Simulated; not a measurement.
# La2Br4, a composed functional: a self-consistent calculation at fixed positions

Program: an electronic-structure code (development build), plane waves with its own PAW datasets. The cell matches entry 1540321 of the Crystallography Open Database, at 0.983 times its volume per atom.

## Input

Lengths are in Å, energies in eV and positions fractional. Keys for the starting density, mixing and convergence are left out.

```yaml
crystal:
  lattice:
    - [2.037432, 3.528931, 0.0]
    - [-2.037432, 3.528931, 0.0]
    - [0.0, 0.0, 13.818828]
  atoms:
    - { symbol: La, position: [0.0, 0.0, 0.25] }
    - { symbol: La, position: [0.0, 0.0, 0.75] }
    - { symbol: Br, position: [0.3333, 0.3334, 0.3907] }
    - { symbol: Br, position: [0.6666, 0.6667, 0.8907] }
    - { symbol: Br, position: [0.3333, 0.3334, 0.1093] }
    - { symbol: Br, position: [0.6667, 0.6667, 0.6093] }
kpoints:
  mp_grid: { grid: [5, 5, 2], shift: [0.0, 0.0, 0.0] }
magnetization:
  spin_polarized: false
scf:
  occupations: { method: fermi_dirac, width: 0.0821 }
  lower_state_search: "off"
hamiltonian:
  pseudopotentials: { kind: paw }
  xc: { exchange: { rpbe: 0.69, b88: 0.31 }, correlation: pbesol }
basis:
  ecutwfc: 420
```

## Result

- Free energy: -23752.0818 eV per cell, -3958.6803 eV per atom (its zero depends on the PAW datasets)
- Energy extrapolated to zero smearing: -23751.9918 eV per cell
- Valence electrons: 50
- k-points at the start of the run: 18
- Spin: not polarised

Electrons near each atom are the smooth valence density's integral over a sphere (radii in Å: La 1.40, Br 1.40). The spheres may overlap, only waves up to 11 Å⁻¹ are summed, and the values aren't ionic charges.

| Atom | Electrons |
|---|---|
| La 1 | 8.21 |
| La 2 | 8.21 |
| Br 3 | 6.12 |
| Br 4 | 6.12 |
| Br 5 | 6.12 |
| Br 6 | 6.12 |

Long-wave Fourier components of the smooth valence density, as its integral over the cell times exp(-iG·r), in electrons:

| h k l | d, Å | Re | Im |
|---|---|---|---|
| 0 0 2 | 6.909 | -12.8 | 0.00 |
| 0 1 0 | 3.529 | 2.68 | 0.00 |
| 1 0 0 | 3.529 | 2.69 | 0.00 |
| 1 1 0 | 3.529 | 2.69 | 0.00 |
| 0 0 4 | 3.455 | -3.30 | 0.00 |
| 0 1 1 | 3.419 | -7.80 | 0.00 |
| 0 1 -1 | 3.419 | 7.80 | 0.00 |
| 1 0 1 | 3.419 | -7.81 | 0.00 |
| 1 0 -1 | 3.419 | 7.80 | 0.00 |
| 1 1 1 | 3.419 | 7.81 | 0.00 |
| 1 1 -1 | 3.419 | -7.80 | 0.00 |
| 0 1 2 | 3.143 | -9.76 | 0.00 |
| 0 1 -2 | 3.143 | -9.76 | 0.00 |
| 1 0 2 | 3.143 | -9.76 | 0.00 |

This state isn't known to be the ground state.
